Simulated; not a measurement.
# LuF6PBa2, r2SCAN with spin-orbit coupling: a self-consistent calculation at fixed positions

Program: an electronic-structure code (development build), plane waves with its own PAW datasets. The cell is a known structure type with other elements put in, then strained and with its atoms displaced. It was generated, and needn't be a real material.

## Input

Lengths are in Å, energies in eV and positions fractional. Keys for the starting density, mixing and convergence are left out.

```yaml
crystal:
  lattice:
    - [0.138625, 4.369905, 4.233127]
    - [4.381869, 0.130817, 4.240934]
    - [4.610498, 4.606342, -0.097813]
  atoms:
    - { symbol: Lu, position: [0.988552, 0.04225, 0.982224] }
    - { symbol: F, position: [0.716636, 0.311938, 0.237166] }
    - { symbol: F, position: [0.27777, 0.701916, 0.281228] }
    - { symbol: F, position: [0.267474, 0.69201, 0.740676] }
    - { symbol: F, position: [0.755034, 0.256045, 0.707301] }
    - { symbol: F, position: [0.220405, 0.276832, 0.763863] }
    - { symbol: F, position: [0.734575, 0.735851, 0.299904] }
    - { symbol: P, position: [0.536451, 0.490972, 0.530315] }
    - { symbol: Ba, position: [0.23548, 0.240057, 0.234848] }
    - { symbol: Ba, position: [0.752705, 0.737678, 0.774715] }
kpoints:
  mp_grid: { grid: [4, 4, 4], shift: [0.0, 0.0, 0.0] }
magnetization:
  noncollinear: true
  spin_orbit: true
scf:
  occupations: { method: fermi_dirac, width: 0.0218 }
hamiltonian:
  pseudopotentials: { kind: paw_fr }
  xc: r2scan
total_charge: 1
basis:
  ecutwfc: 500
```

## Result

- Free energy: -32253.4212 eV per cell, -3225.3421 eV per atom (its zero depends on the PAW datasets)
- Energy extrapolated to zero smearing: -32253.4163 eV per cell
- Valence electrons: 91
- k-points at the start of the run: 36
- Spin: spinor wavefunctions, with every site's spin moment under 0.01 μB

Electrons near each atom are the smooth valence density's integral over a sphere (radii in Å: Lu 1.40, F 0.96, P 1.39, Ba 1.40). The spheres may overlap, only waves up to 11 Å⁻¹ are summed, and the values aren't ionic charges.

| Atom | Electrons |
|---|---|
| Lu 1 | 22.95 |
| F 2 | 6.71 |
| F 3 | 6.67 |
| F 4 | 6.73 |
| F 5 | 6.79 |
| F 6 | 6.77 |
| F 7 | 6.72 |
| P 8 | 5.19 |
| Ba 9 | 7.31 |
| Ba 10 | 7.33 |

Long-wave Fourier components of the smooth valence density, as its integral over the cell times exp(-iG·r), in electrons:

| h k l | d, Å | Re | Im |
|---|---|---|---|
| 0 0 1 | 5.266 | 15.4 | 3.05 |
| 1 1 1 | 5.110 | 11.9 | -1.37 |
| 0 1 0 | 4.920 | 8.42 | -5.85 |
| 1 0 0 | 4.908 | 16.1 | 2.32 |
| 0 1 1 | 4.415 | 24.5 | -5.45 |
| 1 0 1 | 4.410 | 24.2 | 4.16 |
| 1 1 0 | 4.284 | 23.8 | -5.90 |
| 1 1 2 | 3.257 | 16.5 | -6.31 |
| 0 1 -1 | 3.109 | 14.7 | -8.95 |
| 1 0 -1 | 3.104 | 16.0 | -5.28 |
| 1 2 1 | 3.046 | 15.3 | -2.40 |
| 2 1 1 | 3.038 | 14.5 | 1.45 |
| 1 -1 0 | 2.999 | 15.3 | 8.81 |
| 0 1 2 | 2.738 | 13.4 | -0.13 |

A later search on this cell and these settings reached a state 9.9 meV per atom lower, so the state above isn't the ground state.
